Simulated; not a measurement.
# Ba2P2Ag2, r2SCAN: a self-consistent calculation at fixed positions

Program: an electronic-structure code (development build), plane waves with its own PAW datasets. The cell is strained, with displaced atoms. It was generated, and needn't be a real material.

## Input

Lengths are in Å, energies in eV and positions fractional. Keys for the starting density, mixing and convergence are left out.

```yaml
crystal:
  lattice:
    - [2.26046, 3.940518, 0.118368]
    - [-2.11769, 3.85809, 0.009228]
    - [0.214299, 0.144649, 8.985857]
  atoms:
    - { symbol: Ba, position: [0.000659, 0.014823, 0.998322] }
    - { symbol: Ba, position: [0.00823, 0.997964, 0.495197] }
    - { symbol: P, position: [0.323093, 0.340457, 0.247125] }
    - { symbol: P, position: [0.680647, 0.663706, 0.744827] }
    - { symbol: Ag, position: [0.326006, 0.330515, 0.753062] }
    - { symbol: Ag, position: [0.666966, 0.660326, 0.24547] }
kpoints:
  mp_grid: { grid: [5, 5, 2], shift: [0.5, 0.0, 0.5] }
magnetization:
  spin_polarized: false
scf:
  occupations: { method: fermi_dirac }
  lower_state_search: "off"
hamiltonian:
  pseudopotentials: { kind: paw }
  xc: r2scan
basis:
  ecutwfc: 500
```

## Result

- Free energy: -28660.3086 eV per cell, -4776.7181 eV per atom (its zero depends on the PAW datasets)
- Energy extrapolated to zero smearing: -28660.3054 eV per cell
- Valence electrons: 68
- k-points at the start of the run: 25
- Spin: not polarised

Electrons near each atom are the smooth valence density's integral over a sphere (radii in Å: Ba 1.40, P 1.39, Ag 1.40). The spheres may overlap, only waves up to 11 Å⁻¹ are summed, and the values aren't ionic charges.

| Atom | Electrons |
|---|---|
| Ba 1 | 7.38 |
| Ba 2 | 7.38 |
| P 3 | 4.53 |
| P 4 | 4.53 |
| Ag 5 | 18.20 |
| Ag 6 | 18.20 |

Long-wave Fourier components of the smooth valence density, as the integral over the cell of the density times exp(-iG·r), in electrons:

| h k l | d, Å | Re | Im |
|---|---|---|---|
| 0 0 1 | 8.974 | 0.80 | -0.16 |
| 0 0 2 | 4.487 | -26.3 | -0.15 |
| 1 1 0 | 3.896 | -8.10 | -1.38 |
| 1 0 0 | 3.873 | -6.55 | -0.56 |
| 0 1 0 | 3.756 | -8.03 | -0.78 |
| 1 0 1 | 3.633 | 19.9 | 0.72 |
| 1 1 1 | 3.615 | -20.3 | -1.73 |
| 1 1 -1 | 3.534 | 19.5 | 1.14 |
| 0 1 -1 | 3.497 | -20.1 | -1.13 |
| 1 0 -1 | 3.483 | -20.3 | -0.31 |
| 0 1 1 | 3.433 | 19.3 | 0.19 |
| 1 0 2 | 3.019 | 21.8 | 0.57 |
| 0 0 3 | 2.991 | -1.73 | -0.22 |
| 1 1 2 | 2.988 | 20.4 | 0.58 |

This state isn't known to be the ground state.
